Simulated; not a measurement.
# SnTiPt, PBE: a self-consistent calculation at fixed positions

Program: an electronic-structure code (development build), plane waves with its own PAW datasets. The cell is strained, with displaced atoms. It was generated, and needn't be a real material.

## Input

Lengths are in Å, energies in eV and positions fractional. Keys for the starting density, mixing and convergence are left out.

```yaml
crystal:
  lattice:
    - [-0.024771, 3.203557, 3.251353]
    - [3.165973, 0.027047, 3.199535]
    - [3.157675, 3.143441, 0.035345]
  atoms:
    - { symbol: Sn, position: [0.553944, 0.47659, 0.503543] }
    - { symbol: Ti, position: [0.989591, 0.064835, 0.990932] }
    - { symbol: Pt, position: [0.274184, 0.220393, 0.27485] }
kpoints:
  mp_grid: { grid: [5, 5, 5], shift: [0.5, 0.5, 0.0] }
magnetization:
  spin_polarized: false
scf:
  occupations: { method: fermi_dirac }
  lower_state_search: "off"
hamiltonian:
  pseudopotentials: { kind: paw }
  xc: pbe
basis:
  ecutwfc: 420
```

## Result

- Free energy: -21048.9516 eV per cell, -7016.3172 eV per atom (its zero depends on the PAW datasets)
- Energy extrapolated to zero smearing: -21048.9472 eV per cell
- Valence electrons: 44
- k-points at the start of the run: 63
- Spin: not polarised

Electrons near each atom are the smooth valence density's integral over a sphere (radii in Å: Sn 1.40, Ti 1.40, Pt 1.40). The spheres may overlap, only waves up to 11 Å⁻¹ are summed, and the values aren't ionic charges.

| Atom | Electrons |
|---|---|
| Sn 1 | 12.38 |
| Ti 2 | 10.74 |
| Pt 3 | 17.13 |

Long-wave Fourier components of the smooth valence density, as the integral over the cell of the density times exp(-iG·r), in electrons:

| h k l | d, Å | Re | Im |
|---|---|---|---|
| 1 0 0 | 3.725 | -2.63 | -8.96 |
| 1 1 1 | 3.686 | 0.24 | 12.4 |
| 0 1 0 | 3.645 | 0.65 | -17.2 |
| 0 0 1 | 3.632 | -3.16 | -11.8 |
| 1 1 0 | 3.207 | 4.11 | -4.61 |
| 0 1 1 | 3.174 | 4.13 | -1.89 |
| 1 0 1 | 3.159 | 4.57 | 1.39 |
| 2 1 1 | 2.282 | 18.2 | -6.54 |
| 1 0 -1 | 2.261 | 19.0 | -1.80 |
| 1 -1 0 | 2.251 | 17.5 | -2.81 |
| 1 2 1 | 2.250 | 17.9 | -3.49 |
| 1 1 2 | 2.228 | 18.3 | -4.69 |
| 0 1 -1 | 2.220 | 17.8 | 1.05 |
| 2 1 0 | 1.949 | 0.79 | 7.20 |

This state isn't known to be the ground state.
